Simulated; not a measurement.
# Mn4Cl4, r2SCANh: a self-consistent calculation at fixed positions

Program: an electronic-structure code (development build), plane waves with its own PAW datasets. The cell is a known structure type with other elements put in, at an estimated volume. It was generated, and needn't be a real material.

## Input

Lengths are in Å, energies in eV and positions fractional. Keys for the starting density, mixing and convergence are left out.

```yaml
crystal:
  lattice:
    - [3.701557, 0.0, 0.0]
    - [0.0, 6.347182, 0.0]
    - [-0.055426, 0.0, 6.230057]
  atoms:
    - { symbol: Mn, position: [0.132, 0.5019, 0.45797] }
    - { symbol: Mn, position: [0.632, 0.0019, 0.45797] }
    - { symbol: Mn, position: [0.132, 0.4981, 0.95798] }
    - { symbol: Mn, position: [0.632, 0.9981, 0.95797] }
    - { symbol: Cl, position: [0.13069, 0.16775, 0.70856] }
    - { symbol: Cl, position: [0.63069, 0.66775, 0.70856] }
    - { symbol: Cl, position: [0.13069, 0.83225, 0.20856] }
    - { symbol: Cl, position: [0.63069, 0.33225, 0.20856] }
kpoints:
  mp_grid: { grid: [4, 2, 2], shift: [0, 0, 0] }
magnetization:
  spin_polarized: false
scf:
  occupations: { method: fermi_dirac }
hamiltonian:
  pseudopotentials: { kind: paw }
  xc: r2scanh
basis:
  ecutwfc: 500
```

## Result

The hybrid ran on the mesh above. Its free energy and density were then corrected to a 5×3×3 mesh, by adding the change that an r2SCAN run showed between the two meshes.

- Free energy: -19939.6326 eV per cell, -2492.4541 eV per atom (its zero depends on the PAW datasets)
- Valence electrons: 88
- k-points at the start of the run: 12
- Spin: not polarised

Electrons near each atom are the smooth valence density's integral over a sphere (radii in Å: Mn 1.40, Cl 1.28). The spheres may overlap, only waves up to 11 Å⁻¹ are summed, and the values aren't ionic charges.

| Atom | Electrons |
|---|---|
| Mn 1 | 14.08 |
| Mn 2 | 14.08 |
| Mn 3 | 14.08 |
| Mn 4 | 14.08 |
| Cl 5 | 6.28 |
| Cl 6 | 6.28 |
| Cl 7 | 6.28 |
| Cl 8 | 6.28 |

Long-wave Fourier components of the smooth valence density, as its integral over the cell times exp(-iG·r), in electrons:

| h k l | d, Å | Re | Im |
|---|---|---|---|
| 1 1 0 | 3.197 | -24.2 | 26.6 |
| 1 -1 0 | 3.197 | -24.2 | 26.6 |
| 0 2 0 | 3.174 | 35.5 | 0.00 |
| 0 0 2 | 3.115 | 24.3 | 14.3 |
| 1 1 -1 | 2.854 | -5.65 | 9.57 |
| 1 -1 -1 | 2.854 | 5.65 | -9.57 |
| 1 1 1 | 2.836 | 9.03 | -6.25 |
| 1 -1 1 | 2.836 | -9.03 | 6.25 |
| 0 2 1 | 2.828 | 10.2 | 3.72 |
| 0 2 -1 | 2.828 | -10.2 | 3.72 |
| 1 1 -2 | 2.240 | -8.06 | 37.0 |
| 1 -1 -2 | 2.240 | -8.06 | 37.0 |
| 0 2 2 | 2.223 | 32.5 | 18.9 |
| 0 2 -2 | 2.223 | 32.5 | -18.9 |

This state isn't known to be the ground state.
